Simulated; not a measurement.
# TiK2Cl6, PBE +U: a self-consistent calculation at fixed positions

Program: an electronic-structure code (development build), plane waves with its own PAW datasets. The cell is a known structure type with other elements put in, at an estimated volume. It was generated, and needn't be a real material.

## Input

Lengths are in Å, energies in eV and positions fractional. Keys for the starting density, mixing and convergence are left out.

```yaml
crystal:
  lattice:
    - [0.0, 4.9537157, 4.9537157]
    - [4.9537157, 0.0, 4.9537157]
    - [4.9537157, 4.9537157, 0.0]
  atoms:
    - { symbol: Ti, position: [0.0, 0.0, 0.0] }
    - { symbol: K, position: [0.25, 0.25, 0.25] }
    - { symbol: K, position: [0.75, 0.75, 0.75] }
    - { symbol: Cl, position: [0.77, 0.23, 0.23] }
    - { symbol: Cl, position: [0.23, 0.77, 0.23] }
    - { symbol: Cl, position: [0.23, 0.77, 0.77] }
    - { symbol: Cl, position: [0.77, 0.23, 0.77] }
    - { symbol: Cl, position: [0.23, 0.23, 0.77] }
    - { symbol: Cl, position: [0.77, 0.77, 0.23] }
kpoints:
  mp_grid: { grid: [3, 3, 3], shift: [0.0, 0.0, 0.0] }
magnetization:
  spin_polarized: false
scf:
  occupations: { method: fermi_dirac }
hamiltonian:
  pseudopotentials: { kind: paw }
  xc: pbe
  hubbard:
    projectors: all-electron-ortho-atomic
    sites: [{ species: Ti, l: d, u_eff: 1.9 }]
basis:
  ecutwfc: 420
```

## Result

- Free energy: -12066.4251 eV per cell, -1340.7139 eV per atom (its zero depends on the PAW datasets)
- Energy extrapolated to zero smearing: -12066.4250 eV per cell
- Valence electrons: 72
- k-points at the start of the run: 4
- Spin: not polarised

Electrons near each atom are the smooth valence density's integral over a sphere (radii in Å: Ti 1.40, K 1.40, Cl 1.28). The spheres may overlap, only waves up to 11 Å⁻¹ are summed, and the values aren't ionic charges.

| Atom | Electrons |
|---|---|
| Ti 1 | 11.36 |
| K 2 | 7.78 |
| K 3 | 7.78 |
| Cl 4 | 6.27 |
| Cl 5 | 6.27 |
| Cl 6 | 6.27 |
| Cl 7 | 6.27 |
| Cl 8 | 6.27 |
| Cl 9 | 6.27 |

Eigenvalues of the Hubbard occupation matrices (for one spin):

- Ti 1 3d: 0.17 0.17 0.17 0.37 0.37

Long-wave Fourier components of the smooth valence density, as its integral over the cell times exp(-iG·r), in electrons:

| h k l | d, Å | Re | Im |
|---|---|---|---|
| 0 1 0 | 5.720 | 14.4 | 0.00 |
| 1 0 0 | 5.720 | 14.4 | 0.00 |
| 1 1 1 | 5.720 | 14.4 | 0.00 |
| 0 0 1 | 5.720 | 14.4 | 0.00 |
| 0 1 1 | 4.954 | 7.07 | 0.00 |
| 1 0 1 | 4.954 | 7.07 | 0.00 |
| 1 1 0 | 4.954 | 7.07 | 0.00 |
| 1 1 2 | 3.503 | 11.3 | 0.00 |
| 1 2 1 | 3.503 | 11.3 | 0.00 |
| 1 -1 0 | 3.503 | 11.3 | 0.00 |
| 2 1 1 | 3.503 | 11.3 | 0.00 |
| 0 1 -1 | 3.503 | 11.3 | 0.00 |
| 1 0 -1 | 3.503 | 11.3 | 0.00 |
| 0 1 2 | 2.987 | 6.24 | 0.00 |

This state isn't known to be the ground state.
